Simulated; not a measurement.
# BaSb2O6, PBE: a self-consistent calculation at fixed positions

Program: an electronic-structure code (development build), plane waves with its own PAW datasets. The cell is strained, with displaced atoms. It was generated, and needn't be a real material.

## Input

Lengths are in Å, energies in eV and positions fractional. Keys for the starting density, mixing and convergence are left out.

```yaml
crystal:
  lattice:
    - [2.737752, 4.731813, -0.037819]
    - [-2.719098, 4.721043, -0.00873]
    - [-0.031593, -0.029189, 5.957161]
  atoms:
    - { symbol: Ba, position: [0.958553, 0.042936, 0.974033] }
    - { symbol: Sb, position: [0.315653, 0.354101, 0.48565] }
    - { symbol: Sb, position: [0.685264, 0.65501, 0.520531] }
    - { symbol: O, position: [0.355312, 0.634252, 0.292226] }
    - { symbol: O, position: [0.982244, 0.429693, 0.305632] }
    - { symbol: O, position: [0.578716, 0.984898, 0.303525] }
    - { symbol: O, position: [0.032056, 0.580292, 0.693383] }
    - { symbol: O, position: [0.577203, 0.398847, 0.671755] }
    - { symbol: O, position: [0.392211, 0.999663, 0.71482] }
kpoints:
  mp_grid: { grid: [4, 4, 3], shift: [0.0, 0.5, 0.5] }
magnetization:
  spin_polarized: false
scf:
  occupations: { method: fermi_dirac, width: 0.0776 }
  lower_state_search: "off"
hamiltonian:
  pseudopotentials: { kind: paw }
  xc: pbe
basis:
  ecutwfc: 420
```

## Result

- Free energy: -22323.5107 eV per cell, -2480.3901 eV per atom (its zero depends on the PAW datasets)
- Energy extrapolated to zero smearing: -22323.5107 eV per cell
- Valence electrons: 76
- k-points at the start of the run: 24
- Spin: not polarised

Electrons near each atom are the smooth valence density's integral over a sphere (radii in Å: Ba 1.40, Sb 1.40, O 0.95). The spheres may overlap, only waves up to 11 Å⁻¹ are summed, and the values aren't ionic charges.

| Atom | Electrons |
|---|---|
| Ba 1 | 7.29 |
| Sb 2 | 13.97 |
| Sb 3 | 13.64 |
| O 4 | 5.62 |
| O 5 | 5.77 |
| O 6 | 5.64 |
| O 7 | 5.79 |
| O 8 | 5.80 |
| O 9 | 5.60 |

Long-wave Fourier components of the smooth valence density, as the integral over the cell of the density times exp(-iG·r), in electrons:

| h k l | d, Å | Re | Im |
|---|---|---|---|
| 0 0 1 | 5.957 | -28.9 | 1.25 |
| 1 0 0 | 4.734 | -9.75 | -1.57 |
| 1 1 0 | 4.726 | -12.7 | 0.85 |
| 0 1 0 | 4.718 | -14.2 | 0.49 |
| 1 0 -1 | 3.732 | 15.6 | 1.31 |
| 1 1 -1 | 3.720 | 15.5 | -2.03 |
| 0 1 1 | 3.706 | 20.2 | -0.80 |
| 0 1 -1 | 3.691 | 18.4 | -1.98 |
| 1 1 1 | 3.685 | 17.2 | -0.01 |
| 1 0 1 | 3.681 | 12.9 | 1.13 |
| 0 0 2 | 2.978 | -0.65 | -0.17 |
| 2 1 0 | 2.733 | 9.91 | -0.37 |
| 1 -1 0 | 2.728 | 4.37 | 2.01 |
| 1 2 0 | 2.724 | 9.24 | -3.62 |

This state isn't known to be the ground state.
